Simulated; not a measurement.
# Pb2Ti2O6, PBE +U: a self-consistent calculation at fixed positions

Program: an electronic-structure code (development build), plane waves with its own PAW datasets. The cell matches entry 2107529 of the Crystallography Open Database, at 0.998 times its volume per atom.

## Input

Lengths are in Å, energies in eV and positions fractional. Keys for the starting density, mixing and convergence are left out.

```yaml
crystal:
  lattice:
    - [3.96131838, 3.96131838, 0.0]
    - [3.96131838, -3.96131838, 0.0]
    - [0.0, 0.0, 3.96131838]
  atoms:
    - { symbol: Pb, position: [0.0, 0.0, 0.0] }
    - { symbol: Pb, position: [0.5, 0.5, 0.0] }
    - { symbol: Ti, position: [0.0, 0.5, 0.5] }
    - { symbol: Ti, position: [0.5, 0.0, 0.5] }
    - { symbol: O, position: [0.25, 0.75, 0.5] }
    - { symbol: O, position: [0.75, 0.25, 0.5] }
    - { symbol: O, position: [0.25, 0.25, 0.5] }
    - { symbol: O, position: [0.75, 0.75, 0.5] }
    - { symbol: O, position: [0.0, 0.5, 0.0] }
    - { symbol: O, position: [0.5, 0.0, 0.0] }
kpoints:
  mp_grid: { grid: [3, 3, 5], shift: [0.0, 0.0, 0.5] }
magnetization:
  spin_polarized: true
scf:
  occupations: { method: cold, width: 0.1108 }
hamiltonian:
  pseudopotentials: { kind: paw }
  xc: pbe
  hubbard:
    projectors: all-electron-ortho-atomic
    sites:
      - { species: Ti, l: d, u_eff: 6.21 }
      - { species: O, l: p, u_eff: 0.0 }
    v: [{ species: [Ti, O], l: [d, p], v: 0.25, r_cut: 2.377 }]
basis:
  ecutwfc: 420
```

## Result

- Free energy: -32215.0108 eV per cell, -3221.5011 eV per atom (its zero depends on the PAW datasets)
- Energy extrapolated to zero smearing: -32215.0108 eV per cell
- Valence electrons: 88
- k-points at the start of the run: 9
- Spin: collinear, with every site's spin moment under 0.01 μB

Electrons near each atom are the smooth valence density's integral over a sphere (radii in Å: Pb 1.40, Ti 1.40, O 0.95). The spheres may overlap, only waves up to 11 Å⁻¹ are summed, and the values aren't ionic charges.

| Atom | Electrons |
|---|---|
| Pb 1 | 11.78 |
| Pb 2 | 11.78 |
| Ti 3 | 11.66 |
| Ti 4 | 11.66 |
| O 5 | 5.72 |
| O 6 | 5.72 |
| O 7 | 5.72 |
| O 8 | 5.72 |
| O 9 | 5.72 |
| O 10 | 5.72 |

Long-wave Fourier components of the smooth valence density, as its integral over the cell times exp(-iG·r), in electrons:

| h k l | d, Å | Re | Im |
|---|---|---|---|
| 0 0 1 | 3.961 | -8.52 | 0.00 |
| 1 1 0 | 3.961 | -8.52 | 0.00 |
| 1 -1 0 | 3.961 | -8.52 | 0.00 |
| 0 2 0 | 2.801 | 18.5 | 0.00 |
| 1 1 1 | 2.801 | 18.5 | 0.00 |
| 1 1 -1 | 2.801 | 18.5 | 0.00 |
| 1 -1 1 | 2.801 | 18.5 | 0.00 |
| 1 -1 -1 | 2.801 | 18.5 | 0.00 |
| 2 0 0 | 2.801 | 18.5 | 0.00 |
| 0 2 1 | 2.287 | 21.2 | 0.00 |
| 0 2 -1 | 2.287 | 21.2 | 0.00 |
| 2 0 1 | 2.287 | 21.2 | 0.00 |
| 2 0 -1 | 2.287 | 21.2 | 0.00 |
| 0 0 2 | 1.981 | 35.8 | 0.00 |

This state isn't known to be the ground state.
